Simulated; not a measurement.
# Lu4Si4Al2, PBE: a self-consistent calculation at fixed positions

Program: an electronic-structure code (development build), plane waves with its own PAW datasets. The cell is strained, with displaced atoms. It was generated, and needn't be a real material.

## Input

Lengths are in Å, energies in eV and positions fractional. Keys for the starting density, mixing and convergence are left out.

```yaml
crystal:
  lattice:
    - [-0.041226, 5.702162, 3.956118]
    - [4.184043, -2.832198, 1.907978]
    - [4.245754, 2.847422, -2.016239]
  atoms:
    - { symbol: Lu, position: [0.251227, 0.992917, 0.481661] }
    - { symbol: Lu, position: [0.733131, 0.472645, 0.99204] }
    - { symbol: Lu, position: [0.254629, 0.580664, 0.038041] }
    - { symbol: Lu, position: [0.742225, 0.056161, 0.533005] }
    - { symbol: Si, position: [0.3665, 0.066324, 0.914915] }
    - { symbol: Si, position: [0.876197, 0.619228, 0.38514] }
    - { symbol: Si, position: [0.091558, 0.409504, 0.598895] }
    - { symbol: Si, position: [0.581171, 0.824948, 0.139345] }
    - { symbol: Al, position: [0.017902, 0.003858, 0.962287] }
    - { symbol: Al, position: [0.493948, 0.486092, 0.478948] }
kpoints:
  mp_grid: { grid: [3, 4, 4], shift: [0.5, 0.0, 0.5] }
magnetization:
  spin_polarized: false
scf:
  occupations: { method: fermi_dirac }
  lower_state_search: "off"
hamiltonian:
  pseudopotentials: { kind: paw }
  xc: pbe
basis:
  ecutwfc: 420
```

## Result

- Free energy: -62552.0155 eV per cell, -6255.2015 eV per atom (its zero depends on the PAW datasets)
- Energy extrapolated to zero smearing: -62551.9373 eV per cell
- Valence electrons: 122
- k-points at the start of the run: 24
- Spin: not polarised

Electrons near each atom are the smooth valence density's integral over a sphere (radii in Å: Lu 1.40, Si 1.40, Al 1.40). The spheres may overlap, only waves up to 11 Å⁻¹ are summed, and the values aren't ionic charges.

| Atom | Electrons |
|---|---|
| Lu 1 | 23.03 |
| Lu 2 | 23.03 |
| Lu 3 | 23.11 |
| Lu 4 | 22.92 |
| Si 5 | 3.69 |
| Si 6 | 3.56 |
| Si 7 | 3.53 |
| Si 8 | 3.73 |
| Al 9 | 2.32 |
| Al 10 | 2.47 |

Long-wave Fourier components of the smooth valence density, as its integral over the cell times exp(-iG·r), in electrons:

| h k l | d, Å | Re | Im |
|---|---|---|---|
| 1 0 0 | 6.495 | -4.34 | -0.82 |
| 0 0 1 | 5.186 | -0.23 | -2.83 |
| 0 1 0 | 5.070 | 1.11 | 1.80 |
| 1 0 1 | 4.724 | -13.2 | 1.00 |
| 1 -1 0 | 4.708 | -19.0 | -4.33 |
| 0 1 1 | 4.214 | -60.5 | 18.1 |
| 1 0 -1 | 3.605 | 5.21 | -0.99 |
| 1 -1 -1 | 3.567 | -0.61 | -1.12 |
| 1 1 0 | 3.534 | 16.7 | -4.53 |
| 1 1 1 | 3.504 | 7.16 | -3.09 |
| 1 -1 1 | 3.410 | -1.97 | -1.03 |
| 2 0 0 | 3.248 | -68.7 | -4.02 |
| 0 1 -1 | 3.230 | -68.4 | 6.26 |
| 2 -1 0 | 3.183 | -0.26 | 2.02 |

This state isn't known to be the ground state.
